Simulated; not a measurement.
# Li4O8W2, a composed functional: a self-consistent calculation at fixed positions

Program: an electronic-structure code (development build), plane waves with its own PAW datasets. The cell is strained, with displaced atoms. It was generated, and needn't be a real material.

## Input

Lengths are in Å, energies in eV and positions fractional. Keys for the starting density, mixing and convergence are left out.

```yaml
crystal:
  lattice:
    - [4.903893, 2.945013, -0.037761]
    - [4.931399, -2.990071, -0.007224]
    - [0.07401, 0.025379, -5.028377]
  atoms:
    - { symbol: Li, position: [0.665559, 0.93087, 0.753134] }
    - { symbol: Li, position: [0.075338, 0.335983, 0.752056] }
    - { symbol: Li, position: [0.361109, 0.049611, 0.234211] }
    - { symbol: Li, position: [0.942056, 0.661973, 0.256404] }
    - { symbol: O, position: [0.266879, 0.98817, 0.881744] }
    - { symbol: O, position: [0.012725, 0.743553, 0.628271] }
    - { symbol: O, position: [0.727758, 0.007417, 0.121539] }
    - { symbol: O, position: [0.996103, 0.273962, 0.367931] }
    - { symbol: W, position: [0.324527, 0.661233, 0.770125] }
    - { symbol: W, position: [0.679909, 0.360535, 0.265211] }
    - { symbol: O, position: [0.510881, 0.289992, 0.560743] }
    - { symbol: O, position: [0.698133, 0.49448, 0.929847] }
    - { symbol: O, position: [0.474765, 0.730949, 0.426761] }
    - { symbol: O, position: [0.278945, 0.477596, 0.054951] }
kpoints:
  mp_grid: { grid: [4, 4, 4], shift: [0.0, 0.5, 0.0] }
magnetization:
  spin_polarized: false
scf:
  occupations: { method: cold, width: 0.1445 }
  lower_state_search: "off"
hamiltonian:
  pseudopotentials: { kind: paw }
  xc: { exchange: { rpw86: 0.21, b88: 0.79 }, correlation: pbe }
basis:
  ecutwfc: 420
```

## Result

- Free energy: -26247.1499 eV per cell, -1874.7964 eV per atom (its zero depends on the PAW datasets)
- Energy extrapolated to zero smearing: -26247.1499 eV per cell
- Valence electrons: 88
- k-points at the start of the run: 32
- Spin: not polarised

Electrons near each atom are the smooth valence density's integral over a sphere (radii in Å: Li 1.40, O 0.95, W 1.40). The spheres may overlap, only waves up to 11 Å⁻¹ are summed, and the values aren't ionic charges.

| Atom | Electrons |
|---|---|
| Li 1 | 3.41 |
| Li 2 | 3.26 |
| Li 3 | 3.60 |
| Li 4 | 3.43 |
| O 5 | 5.75 |
| O 6 | 5.80 |
| O 7 | 5.65 |
| O 8 | 5.84 |
| W 9 | 13.53 |
| W 10 | 13.48 |
| O 11 | 5.77 |
| O 12 | 5.82 |
| O 13 | 5.74 |
| O 14 | 5.78 |

Long-wave Fourier components of the smooth valence density, as its integral over the cell times exp(-iG·r), in electrons:

| h k l | d, Å | Re | Im |
|---|---|---|---|
| 0 1 0 | 5.102 | -13.3 | 0.51 |
| 1 0 0 | 5.060 | -11.7 | -0.87 |
| 0 0 1 | 5.028 | 1.25 | -0.16 |
| 1 1 0 | 4.917 | 16.9 | -0.96 |
| 1 0 1 | 3.600 | 15.2 | -1.66 |
| 0 1 1 | 3.583 | -14.5 | 1.09 |
| 0 1 -1 | 3.579 | 16.0 | 0.05 |
| 1 1 1 | 3.550 | -4.33 | 1.98 |
| 1 0 -1 | 3.534 | -17.5 | -1.66 |
| 1 1 -1 | 3.482 | 2.37 | -1.26 |
| 1 -1 0 | 2.967 | -7.65 | -0.21 |
| 1 2 0 | 2.881 | -15.5 | 1.55 |
| 2 1 0 | 2.858 | -11.5 | 2.06 |
| 1 -1 1 | 2.567 | 1.56 | 2.08 |

This state isn't known to be the ground state.
